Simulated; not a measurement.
# Br4PdNa2, PBEsol: a self-consistent calculation at fixed positions

Program: an electronic-structure code (development build), plane waves with its own PAW datasets. The cell is a known structure type with other elements put in, at an estimated volume. It was generated, and needn't be a real material.

## Input

Lengths are in Å, energies in eV and positions fractional. Keys for the starting density, mixing and convergence are left out.

```yaml
crystal:
  lattice:
    - [7.126065, 0.0, 0.0]
    - [0.0, 7.126065, 0.0]
    - [0.0, 0.0, 4.144448]
  atoms:
    - { symbol: Br, position: [0.23323, 0.23323, 0.0] }
    - { symbol: Br, position: [0.76677, 0.23323, 0.0] }
    - { symbol: Br, position: [0.76677, 0.76677, 0.0] }
    - { symbol: Br, position: [0.23323, 0.76677, 0.0] }
    - { symbol: Pd, position: [0.0, 0.0, 0.0] }
    - { symbol: Na, position: [0.5, 0.0, 0.5] }
    - { symbol: Na, position: [0.0, 0.5, 0.5] }
kpoints:
  mp_grid: { grid: [3, 3, 4], shift: [0.5, 0.5, 0.5] }
magnetization:
  spin_polarized: false
scf:
  occupations: { method: cold, width: 0.0137 }
  lower_state_search: "off"
hamiltonian:
  pseudopotentials: { kind: paw }
  xc: pbesol
basis:
  ecutwfc: 420
```

## Result

- Free energy: -20811.0620 eV per cell, -2973.0089 eV per atom (its zero depends on the PAW datasets)
- Energy extrapolated to zero smearing: -20811.0620 eV per cell
- Valence electrons: 64
- k-points at the start of the run: 6
- Spin: not polarised

Electrons near each atom are the smooth valence density's integral over a sphere (radii in Å: Br 1.40, Pd 1.40, Na 1.40). The spheres may overlap, only waves up to 11 Å⁻¹ are summed, and the values aren't ionic charges.

| Atom | Electrons |
|---|---|
| Br 1 | 6.16 |
| Br 2 | 6.16 |
| Br 3 | 6.16 |
| Br 4 | 6.16 |
| Pd 5 | 17.60 |
| Na 6 | 8.12 |
| Na 7 | 8.12 |

Long-wave Fourier components of the smooth valence density, as its integral over the cell times exp(-iG·r), in electrons:

| h k l | d, Å | Re | Im |
|---|---|---|---|
| 0 1 0 | 7.126 | 19.1 | 0.00 |
| 1 0 0 | 7.126 | 19.1 | 0.00 |
| 1 1 0 | 5.039 | -0.07 | 0.00 |
| 1 -1 0 | 5.039 | -0.07 | 0.00 |
| 0 0 1 | 4.144 | 17.0 | 0.00 |
| 0 1 1 | 3.583 | 14.6 | 0.00 |
| 0 1 -1 | 3.583 | 14.6 | 0.00 |
| 1 0 1 | 3.583 | 14.6 | 0.00 |
| 1 0 -1 | 3.583 | 14.6 | 0.00 |
| 0 2 0 | 3.563 | 12.4 | 0.00 |
| 2 0 0 | 3.563 | 12.4 | 0.00 |
| 1 1 1 | 3.201 | 25.7 | 0.00 |
| 1 1 -1 | 3.201 | 25.7 | 0.00 |
| 1 -1 1 | 3.201 | 25.7 | 0.00 |

This state isn't known to be the ground state.
